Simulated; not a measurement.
# Cr4S8Cd2, LDA: a self-consistent calculation at fixed positions

Program: an electronic-structure code (development build), plane waves with its own PAW datasets. The cell is a slab in vacuum. It was generated, and needn't be a real material.

## Input

Lengths are in Å, energies in eV and positions fractional. Keys for the starting density, mixing and convergence are left out.

```yaml
crystal:
  lattice:
    - [7.235134, 0.0, 0.0]
    - [3.394765, 6.566517, 0.0]
    - [0.0, 0.0, 22.19421175]
  atoms:
    - { symbol: Cr, position: [0.916181, 0.95069, 0.60880679] }
    - { symbol: Cr, position: [0.753968, 0.745339, 0.47344184] }
    - { symbol: Cr, position: [0.954464, 0.381084, 0.61701726] }
    - { symbol: Cr, position: [0.411585, 0.915266, 0.61181936] }
    - { symbol: S, position: [0.613673, 0.590832, 0.55039904] }
    - { symbol: S, position: [0.055719, 0.127547, 0.55291743] }
    - { symbol: S, position: [0.63276, 0.069657, 0.5528232] }
    - { symbol: S, position: [0.450455, 0.937225, 0.40985201] }
    - { symbol: S, position: [0.418468, 0.446439, 0.38298274] }
    - { symbol: S, position: [0.886214, 0.933986, 0.39540276] }
    - { symbol: S, position: [0.05588, 0.577168, 0.53769849] }
    - { symbol: S, position: [0.872598, 0.512007, 0.39862969] }
    - { symbol: Cd, position: [0.10981, 0.077628, 0.43717735] }
    - { symbol: Cd, position: [0.469692, 0.428381, 0.50290143] }
kpoints:
  mp_grid: { grid: [3, 3, 1], shift: [0.5, 0.0, 0.0] }
magnetization:
  spin_polarized: false
scf:
  occupations: { method: fermi_dirac }
  lower_state_search: "off"
hamiltonian:
  pseudopotentials: { kind: paw }
  xc: lda
efield:
  axis: 3
  dipole_correction: true
basis:
  ecutwfc: 420
```

## Result

- Free energy: -36469.5603 eV per cell, -2604.9686 eV per atom (its zero depends on the PAW datasets)
- Energy extrapolated to zero smearing: -36469.0060 eV per cell
- Valence electrons: 144
- k-points at the start of the run: 5
- Spin: not polarised

Electrons near each atom are the smooth valence density's integral over a sphere (radii in Å: Cr 1.40, S 1.32, Cd 1.40). The spheres may overlap, only waves up to 11 Å⁻¹ are summed, and the values aren't ionic charges.

| Atom | Electrons |
|---|---|
| Cr 1 | 13.10 |
| Cr 2 | 13.22 |
| Cr 3 | 13.03 |
| Cr 4 | 12.75 |
| S 5 | 5.39 |
| S 6 | 5.36 |
| S 7 | 5.26 |
| S 8 | 5.16 |
| S 9 | 4.81 |
| S 10 | 4.97 |
| S 11 | 5.13 |
| S 12 | 4.99 |
| Cd 13 | 18.84 |
| Cd 14 | 18.86 |

Long-wave Fourier components of the smooth valence density, as its integral over the cell times exp(-iG·r), in electrons:

| h k l | d, Å | Re | Im |
|---|---|---|---|
| 0 0 1 | 22.194 | -125 | 10.1 |
| 0 0 2 | 11.097 | 76.4 | -13.7 |
| 0 0 3 | 7.398 | -21.8 | 8.08 |
| 0 1 0 | 6.566 | 11.8 | -0.12 |
| 1 0 0 | 6.427 | 9.02 | 7.29 |
| 0 1 1 | 6.297 | -7.94 | 3.20 |
| 0 1 -1 | 6.297 | -8.20 | -3.10 |
| 1 1 0 | 6.245 | 1.59 | -17.5 |
| 1 0 1 | 6.173 | -9.23 | -2.62 |
| 1 0 -1 | 6.173 | -1.41 | -10.2 |
| 1 1 1 | 6.012 | 1.66 | 11.0 |
| 1 1 -1 | 6.012 | -6.37 | 15.9 |
| 0 1 2 | 5.651 | -2.06 | -2.55 |
| 0 1 -2 | 5.651 | -1.73 | 2.73 |

This state isn't known to be the ground state.
